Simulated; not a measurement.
# S4Cl4Nb2, r2SCAN: a self-consistent calculation at fixed positions

Program: an electronic-structure code (development build), plane waves with its own PAW datasets. The cell matches entry 1540014 of the Crystallography Open Database, at 0.983 times its volume per atom.

## Input

Lengths are in Å, energies in eV and positions fractional. Keys for the starting density, mixing and convergence are left out.

```yaml
crystal:
  lattice:
    - [-0.752702, 0.0, 6.220004]
    - [-0.376351, -5.525094, 3.110002]
    - [5.889533, 0.0, 3.110002]
  atoms:
    - { symbol: S, position: [0.856, 0.0, 0.326] }
    - { symbol: S, position: [0.144, 0.0, 0.674] }
    - { symbol: Cl, position: [0.431, 0.584, 0.234] }
    - { symbol: Cl, position: [0.985, 0.584, 0.766] }
    - { symbol: Cl, position: [0.569, 0.416, 0.766] }
    - { symbol: Cl, position: [0.015, 0.416, 0.234] }
    - { symbol: Nb, position: [0.13, 0.74, 0.0] }
    - { symbol: Nb, position: [0.87, 0.26, 0.0] }
    - { symbol: S, position: [0.657, 0.0, 0.146] }
    - { symbol: S, position: [0.343, 0.0, 0.854] }
kpoints:
  mp_grid: { grid: [4, 3, 3], shift: [0.0, 0.5, 0.5] }
magnetization:
  spin_polarized: false
scf:
  occupations: { method: fermi_dirac }
  lower_state_search: "off"
hamiltonian:
  pseudopotentials: { kind: paw }
  xc: r2scan
basis:
  ecutwfc: 500
```

## Result

- Free energy: -17096.9214 eV per cell, -1709.6921 eV per atom (its zero depends on the PAW datasets)
- Energy extrapolated to zero smearing: -17096.9213 eV per cell
- Valence electrons: 78
- k-points at the start of the run: 19
- Spin: not polarised

Electrons near each atom are the smooth valence density's integral over a sphere (radii in Å: S 1.32, Cl 1.28, Nb 1.40). The spheres may overlap, only waves up to 11 Å⁻¹ are summed, and the values aren't ionic charges.

| Atom | Electrons |
|---|---|
| S 1 | 5.55 |
| S 2 | 5.55 |
| Cl 3 | 6.26 |
| Cl 4 | 6.26 |
| Cl 5 | 6.26 |
| Cl 6 | 6.26 |
| Nb 7 | 11.39 |
| Nb 8 | 11.39 |
| S 9 | 5.56 |
| S 10 | 5.56 |

Long-wave Fourier components of the smooth valence density, as its integral over the cell times exp(-iG·r), in electrons:

| h k l | d, Å | Re | Im |
|---|---|---|---|
| 0 0 1 | 6.221 | 25.5 | 0.00 |
| 0 1 0 | 5.525 | -2.51 | 0.00 |
| 1 0 0 | 5.171 | 15.3 | 0.00 |
| 1 1 0 | 5.171 | 15.3 | 0.00 |
| 1 0 1 | 4.789 | 14.3 | 0.00 |
| 1 1 1 | 4.789 | 14.3 | 0.00 |
| 0 1 1 | 4.131 | -1.39 | 0.00 |
| 0 1 -1 | 4.131 | -1.39 | 0.00 |
| 1 0 -1 | 3.474 | 2.58 | 0.00 |
| 1 1 -1 | 3.474 | 2.58 | 0.00 |
| 1 0 2 | 3.139 | 8.19 | 0.00 |
| 1 1 2 | 3.139 | 8.19 | 0.00 |
| 1 2 0 | 3.117 | -11.8 | 0.00 |
| 1 -1 0 | 3.117 | -11.8 | 0.00 |

This state isn't known to be the ground state.
